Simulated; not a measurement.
# F2P2S6, r2SCAN: a self-consistent calculation at fixed positions

Program: an electronic-structure code (development build), plane waves with its own PAW datasets. The cell is a known structure type with other elements put in, at an estimated volume, with no exact symmetry. It was generated, and needn't be a real material.

## Input

Lengths are in Å, energies in eV and positions fractional. Keys for the starting density, mixing and convergence are left out.

```yaml
crystal:
  lattice:
    - [5.38110848, 3.51380971, -0.01399855]
    - [5.30715674, -3.39649667, 0.01439424]
    - [3.64967282, 0.06156641, -5.16099232]
  atoms:
    - { symbol: F, position: [0.237872, 0.76343, 0.002041] }
    - { symbol: F, position: [0.753238, 0.253522, 0.99878] }
    - { symbol: P, position: [0.154616, 0.161471, 0.415262] }
    - { symbol: P, position: [0.846172, 0.851338, 0.574121] }
    - { symbol: S, position: [0.783592, 0.227758, 0.488048] }
    - { symbol: S, position: [0.223135, 0.765108, 0.503388] }
    - { symbol: S, position: [0.205835, 0.191636, 0.672652] }
    - { symbol: S, position: [0.80594, 0.793417, 0.331605] }
    - { symbol: S, position: [0.322092, 0.321125, 0.060514] }
    - { symbol: S, position: [0.676502, 0.682189, 0.942435] }
kpoints:
  mp_grid: { grid: [4, 4, 4], shift: [0.5, 0.5, 0.0] }
magnetization:
  spin_polarized: false
scf:
  occupations: { method: fermi_dirac, width: 0.1173 }
  lower_state_search: "off"
hamiltonian:
  pseudopotentials: { kind: paw }
  xc: r2scan
basis:
  ecutwfc: 500
```

## Result

- Free energy: -8566.4454 eV per cell, -856.6445 eV per atom (its zero depends on the PAW datasets)
- Energy extrapolated to zero smearing: -8566.2522 eV per cell
- Valence electrons: 60
- k-points at the start of the run: 32
- Spin: not polarised

Electrons near each atom are the smooth valence density's integral over a sphere (radii in Å: F 0.96, P 1.39, S 1.32). The spheres may overlap, only waves up to 11 Å⁻¹ are summed, and the values aren't ionic charges.

| Atom | Electrons |
|---|---|
| F 1 | 6.55 |
| F 2 | 6.55 |
| P 3 | 5.92 |
| P 4 | 5.96 |
| S 5 | 5.53 |
| S 6 | 5.41 |
| S 7 | 5.37 |
| S 8 | 5.43 |
| S 9 | 5.38 |
| S 10 | 5.26 |

Long-wave Fourier components of the smooth valence density, as its integral over the cell times exp(-iG·r), in electrons:

| h k l | d, Å | Re | Im |
|---|---|---|---|
| 1 0 0 | 5.451 | 5.20 | -0.16 |
| 0 1 0 | 5.383 | 4.47 | 0.01 |
| 0 0 1 | 5.161 | 2.25 | -0.51 |
| 1 1 1 | 5.076 | 8.80 | -0.57 |
| 1 0 1 | 4.709 | -6.75 | -0.42 |
| 0 1 1 | 4.618 | -6.69 | 0.19 |
| 1 1 0 | 4.363 | 6.95 | -0.22 |
| 1 -1 0 | 3.454 | -0.88 | -0.94 |
| 0 1 -1 | 3.207 | -6.31 | -0.32 |
| 1 0 -1 | 3.206 | -6.95 | 0.19 |
| 2 1 1 | 3.194 | 7.05 | -0.05 |
| 1 1 2 | 3.160 | 18.6 | 0.02 |
| 1 2 1 | 3.138 | 7.28 | -0.35 |
| 2 0 1 | 2.887 | -3.55 | -0.99 |

This state isn't known to be the ground state.
